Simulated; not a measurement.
# NdBa2SbO6, r2SCAN: a self-consistent calculation at fixed positions

Program: an electronic-structure code (development build), plane waves with its own PAW datasets. The cell is a known structure type with other elements put in, then strained and with its atoms displaced. It was generated, and needn't be a real material.

## Input

Lengths are in Å, energies in eV and positions fractional. Keys for the starting density, mixing and convergence are left out.

```yaml
crystal:
  lattice:
    - [0.190802, 4.364562, 4.119377]
    - [4.402239, 0.07772, 4.232459]
    - [4.327709, 4.403113, 0.15225]
  atoms:
    - { symbol: Nd, position: [0.488285, 0.509146, 0.503481] }
    - { symbol: Ba, position: [0.233473, 0.266962, 0.262106] }
    - { symbol: Ba, position: [0.732352, 0.741009, 0.761806] }
    - { symbol: Sb, position: [0.987224, 6.1e-05, 0.007299] }
    - { symbol: O, position: [0.759767, 0.227827, 0.240614] }
    - { symbol: O, position: [0.220386, 0.794402, 0.211908] }
    - { symbol: O, position: [0.236526, 0.756589, 0.749988] }
    - { symbol: O, position: [0.79981, 0.224077, 0.730565] }
    - { symbol: O, position: [0.24312, 0.255943, 0.746639] }
    - { symbol: O, position: [0.768308, 0.766525, 0.243288] }
kpoints:
  mp_grid: { grid: [4, 4, 4], shift: [0.0, 0.0, 0.5] }
magnetization:
  spin_polarized: false
scf:
  occupations: { method: fermi_dirac }
  lower_state_search: standard
hamiltonian:
  pseudopotentials: { kind: paw }
  xc: r2scan
basis:
  ecutwfc: 500
```

## Result

- Free energy: -29193.7809 eV per cell, -2919.3781 eV per atom (its zero depends on the PAW datasets)
- Energy extrapolated to zero smearing: -29193.6579 eV per cell
- Valence electrons: 85
- k-points at the start of the run: 32
- Spin: not polarised

Electrons near each atom are the smooth valence density's integral over a sphere (radii in Å: Nd 1.40, Ba 1.40, Sb 1.40, O 0.95). The spheres may overlap, only waves up to 11 Å⁻¹ are summed, and the values aren't ionic charges.

| Atom | Electrons |
|---|---|
| Nd 1 | 11.97 |
| Ba 2 | 7.36 |
| Ba 3 | 7.35 |
| Sb 4 | 14.04 |
| O 5 | 5.75 |
| O 6 | 5.78 |
| O 7 | 5.74 |
| O 8 | 5.73 |
| O 9 | 5.77 |
| O 10 | 5.85 |

Long-wave Fourier components of the smooth valence density, as its integral over the cell times exp(-iG·r), in electrons:

| h k l | d, Å | Re | Im |
|---|---|---|---|
| 1 1 1 | 5.052 | 5.23 | 0.47 |
| 0 1 0 | 4.935 | 4.30 | 0.46 |
| 0 0 1 | 4.808 | 2.58 | -0.18 |
| 1 0 0 | 4.755 | 5.89 | -0.03 |
| 1 0 1 | 4.344 | 20.3 | -0.31 |
| 0 1 1 | 4.262 | 19.6 | -0.08 |
| 1 1 0 | 4.094 | 19.6 | 0.60 |
| 1 1 2 | 3.083 | 13.9 | -4.50 |
| 1 2 1 | 3.050 | 13.5 | -0.19 |
| 1 -1 0 | 3.002 | 13.9 | 3.18 |
| 2 1 1 | 2.991 | 13.4 | 4.18 |
| 0 1 -1 | 2.967 | 13.3 | 3.66 |
| 1 0 -1 | 2.863 | 11.5 | 1.42 |
| 2 1 2 | 2.642 | 0.10 | -0.38 |

This state isn't known to be the ground state.
